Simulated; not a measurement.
# C2H5, a composed functional: a self-consistent calculation at fixed positions

Program: an electronic-structure code (development build), plane waves with its own PAW datasets. The system is an isolated atom, molecule or cluster in a periodic box.

## Input

Lengths are in Å, energies in eV and positions fractional. Keys for the starting density, mixing and convergence are left out.

```yaml
crystal:
  lattice:
    - [11.266949, 0.0, 0.0]
    - [0.0, 12.156182, 0.0]
    - [0.0, 0.0, 12.745864]
  atoms:
    - { symbol: C, position: [0.532311967, 0.533471812, 0.453808215], spin: 1.0 }
    - { symbol: C, position: [0.520044451, 0.467490299, 0.549421851] }
    - { symbol: H, position: [0.486049678, 0.604673413, 0.462003635] }
    - { symbol: H, position: [0.498558282, 0.491178112, 0.383324141] }
    - { symbol: H, position: [0.429487713, 0.442370618, 0.563962573] }
    - { symbol: H, position: [0.541914613, 0.515485347, 0.616675859] }
    - { symbol: H, position: [0.570512287, 0.395326587, 0.546776592] }
kpoints:
  mp_grid: { grid: [1, 1, 1], shift: [0, 0, 0] }
magnetization:
  spin_polarized: true
scf:
  occupations: { method: fermi_dirac }
hamiltonian:
  pseudopotentials: { kind: paw }
  xc: { preset: r2scan0, exx: 0.084 }
basis:
  ecutwfc: 500
```

## Result

- Free energy: -582.0402 eV per cell, -83.1486 eV per atom (its zero depends on the PAW datasets)
- Valence electrons: 13
- k-points at the start of the run: 1
- Spin: collinear
- Total spin moment of the cell: about 1.0 μB

Electrons near each atom are the smooth valence density's integral over a sphere (radii in Å: C 1.06, H 0.66). The spheres may overlap, only waves up to 11 Å⁻¹ are summed, and the values aren't ionic charges. The spin moments are the program's own, from other spheres that don't overlap.

| Atom | Electrons | Spin moment, μB |
|---|---|---|
| C 1 | 4.39 | 0.15 |
| C 2 | 4.81 | 0.00 |
| H 3 | 0.99 | 0.00 |
| H 4 | 0.87 | 0.00 |
| H 5 | 0.88 | 0.03 |
| H 6 | 0.92 | 0.01 |
| H 7 | 0.94 | 0.01 |

Long-wave Fourier components of the smooth valence density, as its integral over the cell times exp(-iG·r), in electrons:

| h k l | d, Å | Re | Im |
|---|---|---|---|
| 0 0 1 | 12.746 | -11.7 | 0.48 |
| 0 1 0 | 12.156 | -12.0 | -0.26 |
| 1 0 0 | 11.267 | -12.2 | 1.48 |
| 0 1 1 | 8.797 | 11.5 | -0.21 |
| 0 1 -1 | 8.797 | 9.90 | 0.66 |
| 1 0 1 | 8.442 | 10.9 | -1.74 |
| 1 0 -1 | 8.442 | 11.0 | -0.92 |
| 1 1 0 | 8.263 | 11.3 | -1.17 |
| 1 -1 0 | 8.263 | 11.2 | -1.55 |
| 1 1 1 | 6.934 | -10.8 | 1.50 |
| 1 1 -1 | 6.934 | -9.40 | 0.61 |
| 1 -1 1 | 6.934 | -9.21 | 1.69 |
| 1 -1 -1 | 6.934 | -10.8 | 1.08 |
| 0 0 2 | 6.373 | 8.24 | -0.82 |

This state isn't known to be the ground state.
